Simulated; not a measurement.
# S8Zr4Tl2Ta2, r2SCAN: a self-consistent calculation at fixed positions

Program: an electronic-structure code (development build), plane waves with its own PAW datasets. The cell is a known structure type with other elements put in, at an estimated volume. It was generated, and needn't be a real material.

## Input

Lengths are in Å, energies in eV and positions fractional. Keys for the starting density, mixing and convergence are left out.

```yaml
crystal:
  lattice:
    - [5.585386, 0.0, 0.0]
    - [2.792693, -9.148181, 0.0]
    - [0.0, 0.0, -7.470441]
  atoms:
    - { symbol: S, position: [0.862, 0.78, 0.0018] }
    - { symbol: S, position: [0.862, 0.78, 0.4982] }
    - { symbol: S, position: [0.642, 0.22, 0.9982] }
    - { symbol: S, position: [0.642, 0.22, 0.5018] }
    - { symbol: S, position: [0.458, 0.588, 0.75] }
    - { symbol: S, position: [0.046, 0.412, 0.25] }
    - { symbol: S, position: [0.269, 0.992, 0.75] }
    - { symbol: S, position: [0.261, 0.008, 0.25] }
    - { symbol: Zr, position: [0.1096, 0.7828, 0.75] }
    - { symbol: Zr, position: [0.8924, 0.2172, 0.25] }
    - { symbol: Zr, position: [0.534, 0.0, 0.0] }
    - { symbol: Zr, position: [0.534, 0.0, 0.5] }
    - { symbol: Tl, position: [0.0762, 0.3636, 0.75] }
    - { symbol: Tl, position: [0.4398, 0.6364, 0.25] }
    - { symbol: Ta, position: [0.6124, 0.7732, 0.75] }
    - { symbol: Ta, position: [0.3856, 0.2268, 0.25] }
kpoints:
  mp_grid: { grid: [4, 2, 3], shift: [0.0, 0.0, 0.0] }
magnetization:
  spin_polarized: false
scf:
  occupations: { method: fermi_dirac, width: 0.0232 }
  lower_state_search: "off"
hamiltonian:
  pseudopotentials: { kind: paw }
  xc: r2scan
basis:
  ecutwfc: 500
```

## Result

- Free energy: -66844.7463 eV per cell, -4177.7966 eV per atom (its zero depends on the PAW datasets)
- Energy extrapolated to zero smearing: -66844.7411 eV per cell
- Valence electrons: 148
- k-points at the start of the run: 12
- Spin: not polarised

Electrons near each atom are the smooth valence density's integral over a sphere (radii in Å: S 1.32, Zr 1.40, Tl 1.40, Ta 1.40). The spheres may overlap, only waves up to 11 Å⁻¹ are summed, and the values aren't ionic charges.

| Atom | Electrons |
|---|---|
| S 1 | 5.71 |
| S 2 | 5.71 |
| S 3 | 5.71 |
| S 4 | 5.71 |
| S 5 | 5.70 |
| S 6 | 5.70 |
| S 7 | 5.80 |
| S 8 | 5.80 |
| Zr 9 | 10.65 |
| Zr 10 | 10.65 |
| Zr 11 | 10.56 |
| Zr 12 | 10.56 |
| Tl 13 | 11.11 |
| Tl 14 | 11.11 |
| Ta 15 | 11.95 |
| Ta 16 | 11.95 |

Long-wave Fourier components of the smooth valence density, as its integral over the cell times exp(-iG·r), in electrons:

| h k l | d, Å | Re | Im |
|---|---|---|---|
| 0 1 0 | 9.148 | 20.1 | 0.00 |
| 0 1 1 | 5.786 | -29.2 | 0.00 |
| 0 1 -1 | 5.786 | 29.2 | 0.00 |
| 1 0 0 | 5.342 | -20.5 | -2.19 |
| 1 1 0 | 5.342 | -20.5 | -2.19 |
| 0 2 0 | 4.574 | -23.1 | 0.00 |
| 1 0 1 | 4.345 | -0.89 | 8.42 |
| 1 0 -1 | 4.345 | 0.89 | -8.42 |
| 1 1 1 | 4.345 | 0.89 | -8.42 |
| 1 1 -1 | 4.345 | -0.89 | 8.42 |
| 1 2 0 | 4.119 | -13.4 | 11.2 |
| 1 -1 0 | 4.119 | -13.4 | 11.2 |
| 0 2 1 | 3.901 | -22.5 | 0.00 |
| 0 2 -1 | 3.901 | 22.5 | 0.00 |

This state isn't known to be the ground state.
